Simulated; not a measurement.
# BaSi2O5Cu, r2SCAN: a self-consistent calculation at fixed positions

Program: an electronic-structure code (development build), plane waves with its own PAW datasets. The cell is a known structure type with other elements put in, at an estimated volume. It was generated, and needn't be a real material.

## Input

Lengths are in Å, energies in eV and positions fractional. Keys for the starting density, mixing and convergence are left out.

```yaml
crystal:
  lattice:
    - [3.42439914, 4.83957, 0.0]
    - [3.42439914, -4.83957, 0.0]
    - [0.44855664, 0.0, -4.16970883]
  atoms:
    - { symbol: Ba, position: [0.0, 0.0, 0.0] }
    - { symbol: Si, position: [0.4879, 0.8705, 0.6] }
    - { symbol: Si, position: [0.1295, 0.5121, 0.4] }
    - { symbol: O, position: [0.238, 0.762, 0.5] }
    - { symbol: O, position: [0.5411, 0.0853, 0.757] }
    - { symbol: O, position: [0.9147, 0.4589, 0.243] }
    - { symbol: O, position: [0.6666, 0.7608, 0.535] }
    - { symbol: O, position: [0.2392, 0.3334, 0.465] }
    - { symbol: Cu, position: [0.5898, 0.4102, 0.5] }
kpoints:
  mp_grid: { grid: [3, 3, 4], shift: [0.0, 0.0, 0.0] }
magnetization:
  spin_polarized: false
scf:
  occupations: { method: fermi_dirac }
  lower_state_search: "off"
hamiltonian:
  pseudopotentials: { kind: paw }
  xc: r2scan
basis:
  ecutwfc: 500
```

## Result

- Free energy: -16718.4916 eV per cell, -1857.6102 eV per atom (its zero depends on the PAW datasets)
- Energy extrapolated to zero smearing: -16718.4679 eV per cell
- Valence electrons: 67
- k-points at the start of the run: 14
- Spin: not polarised

Electrons near each atom are the smooth valence density's integral over a sphere (radii in Å: Ba 1.40, Si 1.40, O 0.95, Cu 1.40). The spheres may overlap, only waves up to 11 Å⁻¹ are summed, and the values aren't ionic charges.

| Atom | Electrons |
|---|---|
| Ba 1 | 7.28 |
| Si 2 | 8.94 |
| Si 3 | 8.94 |
| O 4 | 6.18 |
| O 5 | 5.97 |
| O 6 | 5.97 |
| O 7 | 6.00 |
| O 8 | 6.00 |
| Cu 9 | 18.74 |

Long-wave Fourier components of the smooth valence density, as its integral over the cell times exp(-iG·r), in electrons:

| h k l | d, Å | Re | Im |
|---|---|---|---|
| 0 1 0 | 5.569 | -11.3 | -5.31 |
| 1 0 0 | 5.569 | -11.3 | 5.31 |
| 1 -1 0 | 4.840 | 3.28 | -9.99 |
| 0 0 1 | 4.170 | -28.9 | 0.00 |
| 0 1 1 | 3.487 | 18.1 | 12.9 |
| 1 0 1 | 3.487 | 18.1 | -12.9 |
| 1 1 0 | 3.405 | 7.06 | 0.00 |
| 0 1 -1 | 3.206 | 19.5 | -8.60 |
| 1 0 -1 | 3.206 | 19.5 | 8.60 |
| 1 -1 1 | 3.159 | -4.86 | 7.74 |
| 1 -1 -1 | 3.159 | -4.86 | 7.74 |
| 1 -2 0 | 2.916 | 4.78 | 14.3 |
| 2 -1 0 | 2.916 | 4.78 | 14.3 |
| 1 1 1 | 2.787 | -12.0 | 0.00 |

This state isn't known to be the ground state.
